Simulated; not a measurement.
# GeBaAg2Se4, PBE: a self-consistent calculation at fixed positions

Program: an electronic-structure code (development build), plane waves with its own PAW datasets. The cell is strained, with displaced atoms. It was generated, and needn't be a real material.

## Input

Lengths are in Å, energies in eV and positions fractional. Keys for the starting density, mixing and convergence are left out.

```yaml
crystal:
  lattice:
    - [-3.588599, 3.513639, 4.201929]
    - [3.456211, -3.565173, 4.134063]
    - [3.700652, 3.674063, -4.247281]
  atoms:
    - { symbol: Ge, position: [0.499069, 0.503425, 0.003483] }
    - { symbol: Ba, position: [0.996357, 0.99583, 0.99125] }
    - { symbol: Ag, position: [0.71086, 0.207832, 0.501137] }
    - { symbol: Ag, position: [0.296574, 0.79445, 0.505449] }
    - { symbol: Se, position: [0.854537, 0.856813, 0.381438] }
    - { symbol: Se, position: [0.464349, 0.46911, 0.613649] }
    - { symbol: Se, position: [0.155199, 0.539751, 0.010218] }
    - { symbol: Se, position: [0.527699, 0.13458, 0.987339] }
kpoints:
  mp_grid: { grid: [4, 4, 4], shift: [0.5, 0.5, 0.5] }
magnetization:
  spin_polarized: false
scf:
  occupations: { method: fermi_dirac }
  lower_state_search: "off"
hamiltonian:
  pseudopotentials: { kind: paw }
  xc: pbe
basis:
  ecutwfc: 420
```

## Result

- Free energy: -47307.6153 eV per cell, -5913.4519 eV per atom (its zero depends on the PAW datasets)
- Energy extrapolated to zero smearing: -47307.6132 eV per cell
- Valence electrons: 126
- k-points at the start of the run: 32
- Spin: not polarised

Electrons near each atom are the smooth valence density's integral over a sphere (radii in Å: Ge 1.40, Ba 1.40, Ag 1.40, Se 1.40). The spheres may overlap, only waves up to 11 Å⁻¹ are summed, and the values aren't ionic charges.

| Atom | Electrons |
|---|---|
| Ge 1 | 13.14 |
| Ba 2 | 7.32 |
| Ag 3 | 17.98 |
| Ag 4 | 18.01 |
| Se 5 | 15.09 |
| Se 6 | 15.05 |
| Se 7 | 15.10 |
| Se 8 | 15.08 |

Long-wave Fourier components of the smooth valence density, as the integral over the cell of the density times exp(-iG·r), in electrons:

| h k l | d, Å | Re | Im |
|---|---|---|---|
| 1 0 -1 | 5.513 | -7.45 | 0.82 |
| 0 1 -1 | 5.473 | -24.4 | -0.03 |
| 1 0 0 | 5.410 | -25.2 | -0.90 |
| 0 1 0 | 5.345 | -5.77 | 1.61 |
| 0 0 1 | 5.148 | -7.23 | 0.67 |
| 1 -1 0 | 4.993 | -7.74 | 2.00 |
| 1 1 -1 | 4.166 | -32.3 | 0.64 |
| 1 -1 1 | 3.592 | 7.77 | -1.11 |
| 1 -1 -1 | 3.576 | 5.73 | 0.94 |
| 1 1 -2 | 3.289 | 35.5 | 36.0 |
| 2 0 -1 | 3.221 | 33.6 | -36.4 |
| 1 1 0 | 3.190 | 34.1 | 35.2 |
| 0 2 -1 | 3.178 | 33.6 | -35.8 |
| 1 0 -2 | 3.056 | -5.24 | -22.7 |

This state isn't known to be the ground state.
